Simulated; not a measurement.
# Sb2Rb2Na2, PBE: a self-consistent calculation at fixed positions

Program: an electronic-structure code (development build), plane waves with its own PAW datasets. The cell is a known structure type with other elements put in, at an estimated volume. It was generated, and needn't be a real material.

## Input

Lengths are in Å, energies in eV and positions fractional. Keys for the starting density, mixing and convergence are left out.

```yaml
crystal:
  lattice:
    - [4.841052, 0.0, 0.0]
    - [-2.420526, 4.192475, 0.0]
    - [0.0, 0.0, 10.887694]
  atoms:
    - { symbol: Sb, position: [0.3333, 0.6667, 0.25] }
    - { symbol: Sb, position: [0.6666, 0.3333, 0.75] }
    - { symbol: Rb, position: [0.3333, 0.6667, 0.75] }
    - { symbol: Rb, position: [0.6666, 0.3333, 0.25] }
    - { symbol: Na, position: [0.0, 0.0, 0.0] }
    - { symbol: Na, position: [0.0, 0.0, 0.5] }
kpoints:
  mp_grid: { grid: [4, 4, 2], shift: [0.0, 0.0, 0.0] }
magnetization:
  spin_polarized: false
scf:
  occupations: { method: fermi_dirac }
  lower_state_search: "off"
hamiltonian:
  pseudopotentials: { kind: paw }
  xc: pbe
basis:
  ecutwfc: 420
```

## Result

- Free energy: -22472.3065 eV per cell, -3745.3844 eV per atom (its zero depends on the PAW datasets)
- Energy extrapolated to zero smearing: -22472.2122 eV per cell
- Valence electrons: 66
- k-points at the start of the run: 14
- Spin: not polarised

Electrons near each atom are the smooth valence density's integral over a sphere (radii in Å: Sb 1.40, Rb 1.40, Na 1.40). The spheres may overlap, only waves up to 11 Å⁻¹ are summed, and the values aren't ionic charges.

| Atom | Electrons |
|---|---|
| Sb 1 | 13.21 |
| Sb 2 | 13.21 |
| Rb 3 | 7.70 |
| Rb 4 | 7.70 |
| Na 5 | 8.14 |
| Na 6 | 8.14 |

Long-wave Fourier components of the smooth valence density, as its integral over the cell times exp(-iG·r), in electrons:

| h k l | d, Å | Re | Im |
|---|---|---|---|
| 0 0 2 | 5.444 | -23.2 | 0.00 |
| 0 1 0 | 4.192 | -2.14 | 0.00 |
| 1 0 0 | 4.192 | -2.15 | -0.01 |
| 1 -1 0 | 4.192 | -2.15 | -0.01 |
| 0 1 1 | 3.912 | 9.33 | 0.00 |
| 0 1 -1 | 3.912 | -9.33 | 0.00 |
| 1 0 1 | 3.912 | -9.32 | 0.00 |
| 1 0 -1 | 3.912 | 9.32 | 0.00 |
| 1 -1 1 | 3.912 | 9.32 | 0.00 |
| 1 -1 -1 | 3.912 | -9.32 | 0.00 |
| 0 1 2 | 3.322 | 28.0 | 0.00 |
| 0 1 -2 | 3.322 | 28.0 | 0.00 |
| 1 0 2 | 3.322 | 28.0 | 0.00 |
| 1 0 -2 | 3.322 | 28.0 | 0.00 |

This state isn't known to be the ground state.
